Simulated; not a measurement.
# O6Ti2B2, PBE: a self-consistent calculation at fixed positions

Program: an electronic-structure code (development build), plane waves with its own PAW datasets. The cell is a known structure type with other elements put in, at an estimated volume. It was generated, and needn't be a real material.

## Input

Lengths are in Å, energies in eV and positions fractional. Keys for the starting density, mixing and convergence are left out.

```yaml
crystal:
  lattice:
    - [2.293694, -4.406149, 0.0]
    - [0.0, 2.800085, -4.103015]
    - [5.378917, 0.0, 0.0]
  atoms:
    - { symbol: O, position: [0.823, 0.779, 0.735] }
    - { symbol: O, position: [0.486, 0.044, 0.735] }
    - { symbol: O, position: [0.221, 0.442, 0.735] }
    - { symbol: O, position: [0.177, 0.221, 0.265] }
    - { symbol: O, position: [0.514, 0.956, 0.265] }
    - { symbol: O, position: [0.779, 0.558, 0.265] }
    - { symbol: Ti, position: [0.707, 0.8535, 0.4395] }
    - { symbol: Ti, position: [0.293, 0.1465, 0.5605] }
    - { symbol: B, position: [0.2902, 0.6451, 0.0647] }
    - { symbol: B, position: [0.7098, 0.3549, 0.9353] }
kpoints:
  mp_grid: { grid: [5, 5, 4], shift: [0.0, 0.0, 0.0] }
magnetization:
  spin_polarized: false
scf:
  occupations: { method: fermi_dirac }
  lower_state_search: "off"
hamiltonian:
  pseudopotentials: { kind: paw }
  xc: pbe
basis:
  ecutwfc: 420
```

## Result

- Free energy: -8714.3822 eV per cell, -871.4382 eV per atom (its zero depends on the PAW datasets)
- Energy extrapolated to zero smearing: -8714.3263 eV per cell
- Valence electrons: 66
- k-points at the start of the run: 51
- Spin: not polarised

Electrons near each atom are the smooth valence density's integral over a sphere (radii in Å: O 0.95, Ti 1.40, B 1.15). The spheres may overlap, only waves up to 11 Å⁻¹ are summed, and the values aren't ionic charges.

| Atom | Electrons |
|---|---|
| O 1 | 5.70 |
| O 2 | 5.70 |
| O 3 | 5.70 |
| O 4 | 5.70 |
| O 5 | 5.70 |
| O 6 | 5.70 |
| Ti 7 | 12.54 |
| Ti 8 | 12.54 |
| B 9 | 2.03 |
| B 10 | 2.03 |

Long-wave Fourier components of the smooth valence density, as its integral over the cell times exp(-iG·r), in electrons:

| h k l | d, Å | Re | Im |
|---|---|---|---|
| 0 0 1 | 4.551 | -16.7 | 0.00 |
| 0 1 0 | 4.103 | 10.7 | 0.00 |
| 1 0 1 | 4.103 | 10.7 | 0.00 |
| 1 -1 0 | 4.103 | 10.7 | 0.00 |
| 1 0 0 | 3.639 | -8.76 | 0.00 |
| 0 1 1 | 3.639 | -8.76 | 0.00 |
| 1 -1 1 | 3.639 | -8.76 | 0.00 |
| 0 1 -1 | 2.674 | -10.0 | 0.00 |
| 1 0 2 | 2.674 | -10.0 | 0.00 |
| 1 -1 -1 | 2.674 | -10.0 | 0.00 |
| 1 1 1 | 2.484 | 2.76 | 0.00 |
| 1 -2 0 | 2.484 | 2.76 | 0.00 |
| 2 -1 1 | 2.484 | 2.76 | 0.00 |
| 1 0 -1 | 2.305 | -2.06 | 0.00 |

This state isn't known to be the ground state.
